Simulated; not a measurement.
# Er2Li2S4, r2SCAN: a self-consistent calculation at fixed positions

Program: an electronic-structure code (development build), plane waves with its own PAW datasets. The cell is a known structure type with other elements put in, at an estimated volume. It was generated, and needn't be a real material.

## Input

Lengths are in Å, energies in eV and positions fractional. Keys for the starting density, mixing and convergence are left out.

```yaml
crystal:
  lattice:
    - [1.91244766, 1.10415344, 6.39574806]
    - [-1.91244766, 3.31245931, 0.0]
    - [5.73734298, -1.10415344, -6.39574806]
  atoms:
    - { symbol: Er, position: [0.0, 0.5, 0.5] }
    - { symbol: Er, position: [0.5, 0.5, 0.0] }
    - { symbol: Li, position: [0.0, 0.0, 0.0] }
    - { symbol: Li, position: [0.5, 0.0, 0.5] }
    - { symbol: S, position: [0.4852, 0.7574, 0.7574] }
    - { symbol: S, position: [0.9852, 0.7574, 0.2574] }
    - { symbol: S, position: [0.0148, 0.2426, 0.7426] }
    - { symbol: S, position: [0.5148, 0.2426, 0.2426] }
kpoints:
  mp_grid: { grid: [4, 6, 3], shift: [0.5, 0.0, 0.5] }
magnetization:
  spin_polarized: true
scf:
  occupations: { method: fermi_dirac, width: 0.0975 }
hamiltonian:
  pseudopotentials: { kind: paw }
  xc: r2scan
basis:
  ecutwfc: 500
```

## Result

- Free energy: -28249.2800 eV per cell, -3531.1600 eV per atom (its zero depends on the PAW datasets)
- Energy extrapolated to zero smearing: -28249.2799 eV per cell
- Valence electrons: 74
- k-points at the start of the run: 36 (the crystal's symmetry wasn't imposed)
- Spin: collinear
- Total spin moment of the cell: about 0.0 μB

Electrons near each atom are the smooth valence density's integral over a sphere (radii in Å: Er 1.40, Li 1.40, S 1.32). The spheres may overlap, only waves up to 11 Å⁻¹ are summed, and the values aren't ionic charges. The spin moments are the program's own, from other spheres that don't overlap.

| Atom | Electrons | Spin moment, μB |
|---|---|---|
| Er 1 | 19.92 | -2.95 |
| Er 2 | 19.92 | 2.95 |
| Li 3 | 2.40 | 0.00 |
| Li 4 | 2.40 | 0.00 |
| S 5 | 5.49 | 0.00 |
| S 6 | 5.49 | 0.00 |
| S 7 | 5.49 | 0.00 |
| S 8 | 5.49 | 0.00 |

Long-wave Fourier components of the smooth valence density, as its integral over the cell times exp(-iG·r), in electrons:

| h k l | d, Å | Re | Im |
|---|---|---|---|
| 1 0 -1 | 6.396 | -36.8 | 0.00 |
| 0 1 0 | 3.264 | -25.9 | 0.00 |
| 0 1 -2 | 3.264 | -25.9 | 0.00 |
| 1 0 1 | 3.264 | -25.9 | 0.00 |
| 2 0 -2 | 3.198 | 22.2 | 0.00 |
| 1 1 -1 | 3.131 | 21.6 | 0.00 |
| 0 0 2 | 3.131 | 21.6 | 0.00 |
| 1 -1 1 | 3.131 | 21.6 | 0.00 |
| 1 -1 -1 | 2.726 | 39.1 | 0.00 |
| 1 1 -3 | 2.726 | 39.1 | 0.00 |
| 2 0 0 | 2.726 | 39.1 | 0.00 |
| 2 1 -2 | 2.507 | -20.1 | 0.00 |
| 1 0 -3 | 2.507 | -20.1 | 0.00 |
| 2 -1 0 | 2.507 | -20.1 | 0.00 |

This state isn't known to be the ground state. An open f shell has many self-consistent states, and a run often ends in a higher one.
